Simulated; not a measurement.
# NaCd4Cl3, PBE: a self-consistent calculation at fixed positions

Program: an electronic-structure code (development build), plane waves with its own PAW datasets. The cell is disordered. It was generated, and needn't be a real material.

## Input

Lengths are in Å, energies in eV and positions fractional. Keys for the starting density, mixing and convergence are left out.

```yaml
crystal:
  lattice:
    - [6.493964, 1.110058, -0.475825]
    - [-0.652732, 6.359191, -1.218069]
    - [-1.008248, 0.053403, 5.473092]
  atoms:
    - { symbol: Na, position: [0.80091, 0.785701, 0.587554] }
    - { symbol: Cd, position: [0.383672, 0.562371, 0.163218] }
    - { symbol: Cd, position: [0.522699, 0.249361, 0.58326] }
    - { symbol: Cd, position: [0.049933, 0.281098, 0.712042] }
    - { symbol: Cd, position: [0.549947, 0.984508, 0.044402] }
    - { symbol: Cl, position: [0.249888, 0.87998, 0.542038] }
    - { symbol: Cl, position: [0.110687, 0.972661, 0.077606] }
    - { symbol: Cl, position: [0.923765, 0.603244, 0.09067] }
kpoints:
  mp_grid: { grid: [3, 3, 4], shift: [0.5, 0.5, 0.5] }
magnetization:
  spin_polarized: false
scf:
  occupations: { method: fermi_dirac }
  lower_state_search: "off"
hamiltonian:
  pseudopotentials: { kind: paw }
  xc: pbe
basis:
  ecutwfc: 420
```

## Result

- Free energy: -37745.1494 eV per cell, -4718.1437 eV per atom (its zero depends on the PAW datasets)
- Energy extrapolated to zero smearing: -37745.0926 eV per cell
- Valence electrons: 110
- k-points at the start of the run: 18
- Spin: not polarised

Electrons near each atom are the smooth valence density's integral over a sphere (radii in Å: Na 1.40, Cd 1.40, Cl 1.28). The spheres may overlap, only waves up to 11 Å⁻¹ are summed, and the values aren't ionic charges.

| Atom | Electrons |
|---|---|
| Na 1 | 8.14 |
| Cd 2 | 18.54 |
| Cd 3 | 18.55 |
| Cd 4 | 18.50 |
| Cd 5 | 18.55 |
| Cl 6 | 6.16 |
| Cl 7 | 6.17 |
| Cl 8 | 6.15 |

Long-wave Fourier components of the smooth valence density, as its integral over the cell times exp(-iG·r), in electrons:

| h k l | d, Å | Re | Im |
|---|---|---|---|
| 0 1 0 | 6.422 | 5.24 | -10.3 |
| 1 0 0 | 6.394 | -18.6 | -8.92 |
| 0 0 1 | 5.338 | 4.32 | 5.65 |
| 1 0 -1 | 4.684 | 1.35 | -22.4 |
| 1 1 0 | 4.630 | -9.75 | 9.30 |
| 1 -1 0 | 4.439 | -3.32 | 8.14 |
| 0 1 -1 | 4.425 | -22.3 | 9.34 |
| 1 1 -1 | 4.100 | -14.6 | 11.0 |
| 0 1 1 | 3.846 | 29.4 | 22.1 |
| 1 0 1 | 3.688 | -11.9 | 13.8 |
| 1 -1 -1 | 3.532 | -14.0 | 17.8 |
| 1 -1 1 | 3.305 | -6.59 | 20.1 |
| 0 2 0 | 3.211 | -4.47 | 2.46 |
| 2 0 0 | 3.197 | 31.2 | -3.05 |

This state isn't known to be the ground state.
